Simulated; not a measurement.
# Mg2Sb2Ba, a composed functional: a self-consistent calculation at fixed positions

Program: an electronic-structure code (development build), plane waves with its own PAW datasets. The cell is strained, with displaced atoms. It was generated, and needn't be a real material.

## Input

Lengths are in Å, energies in eV and positions fractional. Keys for the starting density, mixing and convergence are left out.

```yaml
crystal:
  lattice:
    - [2.308208, 4.112173, 0.008679]
    - [-2.43421, 4.184921, -0.064439]
    - [0.124162, -0.054667, 7.977446]
  atoms:
    - { symbol: Mg, position: [0.300752, 0.352028, 0.621763] }
    - { symbol: Mg, position: [0.631806, 0.671093, 0.362979] }
    - { symbol: Sb, position: [0.320748, 0.341665, 0.273392] }
    - { symbol: Sb, position: [0.65676, 0.655047, 0.715131] }
    - { symbol: Ba, position: [0.977205, 0.993551, 0.002118] }
kpoints:
  mp_grid: { grid: [3, 3, 1], shift: [0, 0, 0] }
magnetization:
  spin_polarized: false
scf:
  occupations: { method: fermi_dirac }
hamiltonian:
  pseudopotentials: { kind: paw }
  xc:
    exchange: pbe
    correlation: pbe
    exx: { coeff: 0.436, omega: 0.124 }
basis:
  ecutwfc: 420
```

## Result

The hybrid ran on the mesh above. Its free energy and density were then corrected to a 5×4×3 mesh, by adding the change that a PBE run showed between the two meshes.

- Free energy: -22795.5687 eV per cell, -4559.1137 eV per atom (its zero depends on the PAW datasets)
- Valence electrons: 60
- k-points at the start of the run: 5
- Spin: not polarised

Electrons near each atom are the smooth valence density's integral over a sphere (radii in Å: Mg 1.40, Sb 1.40, Ba 1.40). The spheres may overlap, only waves up to 11 Å⁻¹ are summed, and the values aren't ionic charges.

| Atom | Electrons |
|---|---|
| Mg 1 | 8.92 |
| Mg 2 | 8.91 |
| Sb 3 | 13.32 |
| Sb 4 | 13.30 |
| Ba 5 | 7.33 |

Long-wave Fourier components of the smooth valence density, as its integral over the cell times exp(-iG·r), in electrons:

| h k l | d, Å | Re | Im |
|---|---|---|---|
| 0 0 1 | 7.974 | -9.54 | -0.88 |
| 0 1 0 | 4.169 | -15.7 | 0.71 |
| 1 1 0 | 4.147 | -12.1 | -0.84 |
| 1 0 0 | 4.062 | -13.6 | -1.70 |
| 0 0 2 | 3.987 | -16.2 | -1.71 |
| 0 1 -1 | 3.747 | 20.5 | 0.20 |
| 1 1 -1 | 3.699 | 2.58 | 1.51 |
| 1 1 1 | 3.660 | 19.4 | 2.17 |
| 1 0 1 | 3.649 | 3.11 | 2.72 |
| 0 1 1 | 3.645 | 4.69 | -0.93 |
| 1 0 -1 | 3.591 | 19.7 | 0.66 |
| 0 1 -2 | 2.931 | 19.1 | -2.06 |
| 1 1 -2 | 2.893 | 3.87 | 0.25 |
| 1 0 2 | 2.874 | 5.18 | -1.27 |

This state isn't known to be the ground state.
